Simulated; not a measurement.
# Pb2Cr4O8, PBE +U: a self-consistent calculation at fixed positions

Program: an electronic-structure code (development build), plane waves with its own PAW datasets. The cell is a known structure type with other elements put in, at an estimated volume, with no exact symmetry. It was generated, and needn't be a real material.

## Input

Lengths are in Å, energies in eV and positions fractional. Keys for the starting density, mixing and convergence are left out.

```yaml
crystal:
  lattice:
    - [2.75004812, 0.0, 4.39489501]
    - [0.0, 8.25373598, 0.0]
    - [-2.43512672, 0.0, 4.39489501]
  atoms:
    - { symbol: Pb, position: [0.0599, 0.25, 0.9703] }
    - { symbol: Pb, position: [0.947, 0.7501, 0.027] }
    - { symbol: Cr, position: [0.3488, 0.0535, 0.3639], spin: 3.0 }
    - { symbol: Cr, position: [0.6585, 0.9486, 0.7095], spin: -3.0 }
    - { symbol: Cr, position: [0.6576, 0.5523, 0.7098], spin: 3.0 }
    - { symbol: Cr, position: [0.3478, 0.4476, 0.364], spin: -3.0 }
    - { symbol: O, position: [0.3684, 0.0607, 0.0031] }
    - { symbol: O, position: [0.3668, 0.4426, 0.9999] }
    - { symbol: O, position: [0.0042, 0.9985, 0.6711] }
    - { symbol: O, position: [0.001, 0.5028, 0.6714] }
    - { symbol: O, position: [0.6349, 0.8408, 0.3663] }
    - { symbol: O, position: [0.6399, 0.5608, 0.3643] }
    - { symbol: O, position: [0.6242, 0.7523, 0.8641] }
    - { symbol: O, position: [0.3868, 0.2494, 0.4838] }
kpoints:
  mp_grid: { grid: [4, 2, 4], shift: [0.0, 0.5, 0.0] }
magnetization:
  spin_polarized: true
scf:
  occupations: { method: fermi_dirac }
hamiltonian:
  pseudopotentials: { kind: paw }
  xc: pbe
  hubbard:
    projectors: all-electron-ortho-atomic
    sites: [{ species: Cr, l: d, u_eff: 2.02 }]
basis:
  ecutwfc: 420
```

## Result

- Free energy: -41853.2229 eV per cell, -2989.5159 eV per atom (its zero depends on the PAW datasets)
- Energy extrapolated to zero smearing: -41853.1643 eV per cell
- Valence electrons: 132
- k-points at the start of the run: 16
- Spin: collinear
- Total spin moment of the cell: about -12.0 μB

Electrons near each atom are the smooth valence density's integral over a sphere (radii in Å: Pb 1.40, Cr 1.40, O 0.95). The spheres may overlap, only waves up to 11 Å⁻¹ are summed, and the values aren't ionic charges. The spin moments are the program's own, from other spheres that don't overlap.

| Atom | Electrons | Spin moment, μB |
|---|---|---|
| Pb 1 | 12.00 | -0.01 |
| Pb 2 | 12.49 | 0.00 |
| Cr 3 | 14.74 | -2.35 |
| Cr 4 | 14.91 | -2.15 |
| Cr 5 | 15.29 | -2.03 |
| Cr 6 | 15.19 | -2.15 |
| O 7 | 5.84 | 0.04 |
| O 8 | 5.84 | 0.02 |
| O 9 | 5.83 | 0.03 |
| O 10 | 5.83 | 0.04 |
| O 11 | 5.81 | -0.04 |
| O 12 | 5.83 | 0.03 |
| O 13 | 5.85 | 0.03 |
| O 14 | 5.85 | 0.01 |

Long-wave Fourier components of the smooth valence density, as its integral over the cell times exp(-iG·r), in electrons:

| h k l | d, Å | Re | Im |
|---|---|---|---|
| 0 1 0 | 8.254 | -2.18 | 2.94 |
| 1 0 0 | 4.535 | -17.7 | 0.34 |
| 0 0 1 | 4.396 | -3.82 | 9.69 |
| 1 0 1 | 4.395 | -3.60 | 9.94 |
| 0 2 0 | 4.127 | 24.5 | 0.82 |
| 1 1 0 | 3.975 | -31.3 | -2.21 |
| 1 -1 0 | 3.975 | 33.4 | -0.72 |
| 0 1 1 | 3.880 | -7.41 | 4.93 |
| 0 1 -1 | 3.880 | 9.84 | 2.02 |
| 1 1 1 | 3.879 | 7.92 | -2.40 |
| 1 -1 1 | 3.879 | -12.0 | 3.05 |
| 1 2 0 | 3.052 | -21.5 | -4.03 |
| 1 -2 0 | 3.052 | -19.5 | -2.70 |
| 0 2 1 | 3.009 | -24.5 | 6.34 |

This state isn't known to be the ground state.
